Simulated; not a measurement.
# NaO2Rh, a composed functional: a self-consistent calculation at fixed positions

Program: an electronic-structure code (development build), plane waves with its own PAW datasets. The cell matches entry 1540092 of the Crystallography Open Database, at 1.009 times its volume per atom.

## Input

Lengths are in Å, energies in eV and positions fractional. Keys for the starting density, mixing and convergence are left out.

```yaml
crystal:
  lattice:
    - [3.106315, 0.0, 0.0]
    - [-1.553157, 2.69015, 0.0]
    - [0.0, -1.79343, 5.19123]
  atoms:
    - { symbol: Na, position: [0.0, 0.0, 0.0] }
    - { symbol: O, position: [0.234, 0.468, 0.702] }
    - { symbol: O, position: [0.766, 0.532, 0.298] }
    - { symbol: Rh, position: [0.5, 0.0, 0.5] }
kpoints:
  mp_grid: { grid: [7, 7, 4], shift: [0.0, 0.0, 0.0] }
magnetization:
  spin_polarized: false
scf:
  occupations: { method: fermi_dirac, width: 0.07 }
  lower_state_search: "off"
hamiltonian:
  pseudopotentials: { kind: paw }
  xc: { exchange: { rpw86: 0.83, b88: 0.17 }, correlation: vwn5 }
basis:
  ecutwfc: 420
```

## Result

- Free energy: -9159.5050 eV per cell, -2289.8762 eV per atom (its zero depends on the PAW datasets)
- Energy extrapolated to zero smearing: -9159.5050 eV per cell
- Valence electrons: 38
- k-points at the start of the run: 60
- Spin: not polarised

Electrons near each atom are the smooth valence density's integral over a sphere (radii in Å: Na 1.40, O 0.95, Rh 1.40). The spheres may overlap, only waves up to 11 Å⁻¹ are summed, and the values aren't ionic charges.

| Atom | Electrons |
|---|---|
| Na 1 | 8.51 |
| O 2 | 5.72 |
| O 3 | 5.72 |
| Rh 4 | 16.54 |

Long-wave Fourier components of the smooth valence density, as its integral over the cell times exp(-iG·r), in electrons:

| h k l | d, Å | Re | Im |
|---|---|---|---|
| 0 0 1 | 5.191 | -9.60 | 0.00 |
| 1 -1 0 | 2.651 | -2.44 | 0.00 |
| 0 1 -1 | 2.651 | -2.44 | 0.00 |
| 1 0 0 | 2.651 | -2.44 | 0.00 |
| 0 0 2 | 2.596 | 8.81 | 0.00 |
| 0 1 0 | 2.543 | 7.54 | 0.00 |
| 1 0 -1 | 2.543 | 7.54 | 0.00 |
| 1 -1 1 | 2.543 | 7.54 | 0.00 |
| 1 -1 -1 | 2.213 | 19.9 | 0.00 |
| 0 1 -2 | 2.213 | 19.9 | 0.00 |
| 1 0 1 | 2.213 | 19.9 | 0.00 |
| 1 0 -2 | 2.036 | 1.40 | 0.00 |
| 1 -1 2 | 2.036 | 1.40 | 0.00 |
| 0 1 1 | 2.036 | 1.40 | 0.00 |

This state isn't known to be the ground state.
